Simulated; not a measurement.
# Na6P2S7Se, PBE: a self-consistent calculation at fixed positions

Program: an electronic-structure code (development build), plane waves with its own PAW datasets. The cell is a crystal's, with a point defect. It was generated, and needn't be a real material.

## Input

Lengths are in Å, energies in eV and positions fractional. Keys for the starting density, mixing and convergence are left out.

```yaml
crystal:
  lattice:
    - [6.80964, 0.013084, 0.016114]
    - [0.013084, 6.965538, -0.016754]
    - [0.016403, -0.017054, 6.927]
  atoms:
    - { symbol: Na, position: [0.981133, 0.501867, 0.413655] }
    - { symbol: Na, position: [0.487754, 0.96907, 0.564242] }
    - { symbol: Na, position: [0.48885, 0.017214, 0.032451] }
    - { symbol: Na, position: [0.96165, 0.511475, 0.934536] }
    - { symbol: Na, position: [0.01207, 0.005542, 0.993996] }
    - { symbol: Na, position: [0.477614, 0.485726, 0.505053] }
    - { symbol: P, position: [0.993054, 0.001863, 0.492101] }
    - { symbol: P, position: [0.514417, 0.501577, 0.019905] }
    - { symbol: S, position: [0.325638, 0.361192, 0.152116] }
    - { symbol: S, position: [0.360406, 0.680118, 0.838276] }
    - { symbol: S, position: [0.722322, 0.673655, 0.168904] }
    - { symbol: S, position: [0.669905, 0.298047, 0.850086] }
    - { symbol: S, position: [0.80867, 0.144776, 0.324178] }
    - { symbol: Se, position: [0.845383, 0.848948, 0.667487] }
    - { symbol: S, position: [0.197241, 0.835592, 0.312225] }
    - { symbol: S, position: [0.148319, 0.196146, 0.656794] }
kpoints:
  mp_grid: { grid: [3, 3, 3], shift: [0.5, 0.5, 0.0] }
magnetization:
  spin_polarized: false
scf:
  occupations: { method: fermi_dirac }
  lower_state_search: "off"
hamiltonian:
  pseudopotentials: { kind: paw }
  xc: pbe
basis:
  ecutwfc: 420
```

## Result

- Free energy: -22224.7320 eV per cell, -1389.0457 eV per atom (its zero depends on the PAW datasets)
- Energy extrapolated to zero smearing: -22224.7320 eV per cell
- Valence electrons: 122
- k-points at the start of the run: 14
- Spin: not polarised

Electrons near each atom are the smooth valence density's integral over a sphere (radii in Å: Na 1.40, P 1.39, S 1.32, Se 1.40). The spheres may overlap, only waves up to 11 Å⁻¹ are summed, and the values aren't ionic charges.

| Atom | Electrons |
|---|---|
| Na 1 | 8.29 |
| Na 2 | 8.32 |
| Na 3 | 8.31 |
| Na 4 | 8.38 |
| Na 5 | 8.30 |
| Na 6 | 8.23 |
| P 7 | 5.98 |
| P 8 | 5.73 |
| S 9 | 5.71 |
| S 10 | 5.48 |
| S 11 | 5.42 |
| S 12 | 5.45 |
| S 13 | 5.56 |
| Se 14 | 15.56 |
| S 15 | 5.36 |
| S 16 | 5.47 |

Long-wave Fourier components of the smooth valence density, as its integral over the cell times exp(-iG·r), in electrons:

| h k l | d, Å | Re | Im |
|---|---|---|---|
| 0 1 0 | 6.965 | 6.57 | 8.19 |
| 0 0 1 | 6.927 | -2.21 | 8.05 |
| 1 0 0 | 6.809 | 5.70 | 9.49 |
| 0 1 -1 | 4.924 | 3.55 | -12.4 |
| 0 1 1 | 4.900 | -8.21 | 2.91 |
| 1 1 0 | 4.879 | -3.88 | 7.46 |
| 1 0 1 | 4.868 | -8.79 | 0.24 |
| 1 -1 0 | 4.860 | 7.84 | -1.36 |
| 1 0 -1 | 4.845 | 4.57 | -4.03 |
| 1 -1 1 | 3.991 | -7.82 | 2.63 |
| 1 1 -1 | 3.989 | 6.73 | -2.10 |
| 1 1 1 | 3.989 | -4.33 | -7.28 |
| 1 -1 -1 | 3.966 | -3.37 | -13.4 |
| 0 2 0 | 3.483 | 29.5 | 9.48 |

This state isn't known to be the ground state.
